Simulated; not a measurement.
# Mn4Sr4Sn4, a composed functional: a self-consistent calculation at fixed positions

Program: an electronic-structure code (development build), plane waves with its own PAW datasets. The cell is a known structure type with other elements put in, then strained and with its atoms displaced. It was generated, and needn't be a real material.

## Input

Lengths are in Å, energies in eV and positions fractional. Keys for the starting density, mixing and convergence are left out.

```yaml
crystal:
  lattice:
    - [4.394552, 0.027512, -0.173757]
    - [-2.17345, 3.820713, 0.14527]
    - [-0.712432, 0.276454, 17.198913]
  atoms:
    - { symbol: Mn, position: [0.325482, 0.663835, 0.161179] }
    - { symbol: Mn, position: [0.658843, 0.331501, 0.657956] }
    - { symbol: Mn, position: [0.334646, 0.671568, 0.339673] }
    - { symbol: Mn, position: [0.657722, 0.323976, 0.836806] }
    - { symbol: Sr, position: [0.997043, 0.013007, 0.999516] }
    - { symbol: Sr, position: [0.002829, 0.998433, 0.4992] }
    - { symbol: Sn, position: [0.341011, 0.66684, 0.61588] }
    - { symbol: Sn, position: [0.666447, 0.34133, 0.117001] }
    - { symbol: Sn, position: [0.333787, 0.653852, 0.880812] }
    - { symbol: Sn, position: [0.674511, 0.326319, 0.385206] }
    - { symbol: Sr, position: [0.996027, 0.004665, 0.248783] }
    - { symbol: Sr, position: [0.009498, 0.025585, 0.749748] }
kpoints:
  mp_grid: { grid: [5, 5, 1], shift: [0.5, 0.5, 0.5] }
magnetization:
  spin_polarized: false
scf:
  occupations: { method: fermi_dirac, width: 0.0274 }
  lower_state_search: "off"
hamiltonian:
  pseudopotentials: { kind: paw }
  xc:
    exchange: { pbe: { weight: 1.0, kappa: 1.037, mu: 0.2538 } }
    correlation: { pbe: { weight: 1.0, beta: 0.0359 } }
basis:
  ecutwfc: 420
```

## Result

- Free energy: -54286.4770 eV per cell, -4523.8731 eV per atom (its zero depends on the PAW datasets)
- Energy extrapolated to zero smearing: -54286.4528 eV per cell
- Valence electrons: 156
- k-points at the start of the run: 13
- Spin: not polarised

Electrons near each atom are the smooth valence density's integral over a sphere (radii in Å: Mn 1.40, Sr 1.40, Sn 1.40). The spheres may overlap, only waves up to 11 Å⁻¹ are summed, and the values aren't ionic charges.

| Atom | Electrons |
|---|---|
| Mn 1 | 14.42 |
| Mn 2 | 14.43 |
| Mn 3 | 14.40 |
| Mn 4 | 14.42 |
| Sr 5 | 8.10 |
| Sr 6 | 8.12 |
| Sn 7 | 12.50 |
| Sn 8 | 12.48 |
| Sn 9 | 12.48 |
| Sn 10 | 12.48 |
| Sr 11 | 8.22 |
| Sr 12 | 8.23 |

Long-wave Fourier components of the smooth valence density, as its integral over the cell times exp(-iG·r), in electrons:

| h k l | d, Å | Re | Im |
|---|---|---|---|
| 0 0 1 | 17.151 | -0.74 | 0.17 |
| 0 0 2 | 8.575 | -19.4 | -0.35 |
| 0 0 3 | 5.717 | -1.32 | -0.40 |
| 0 0 4 | 4.288 | -46.1 | -0.70 |
| 0 1 0 | 3.833 | -19.6 | -2.27 |
| 1 0 0 | 3.829 | -20.4 | -0.61 |
| 1 -1 0 | 3.782 | -19.1 | 1.65 |
| 1 0 -1 | 3.781 | 11.7 | 1.39 |
| 0 1 1 | 3.766 | 12.7 | -0.64 |
| 1 -1 -1 | 3.761 | -10.2 | -1.03 |
| 0 1 -1 | 3.715 | -14.2 | -0.54 |
| 1 0 1 | 3.694 | -10.6 | -2.42 |
| 1 -1 1 | 3.628 | 12.5 | 2.22 |
| 1 -1 -2 | 3.575 | 9.66 | 0.50 |

This state isn't known to be the ground state.
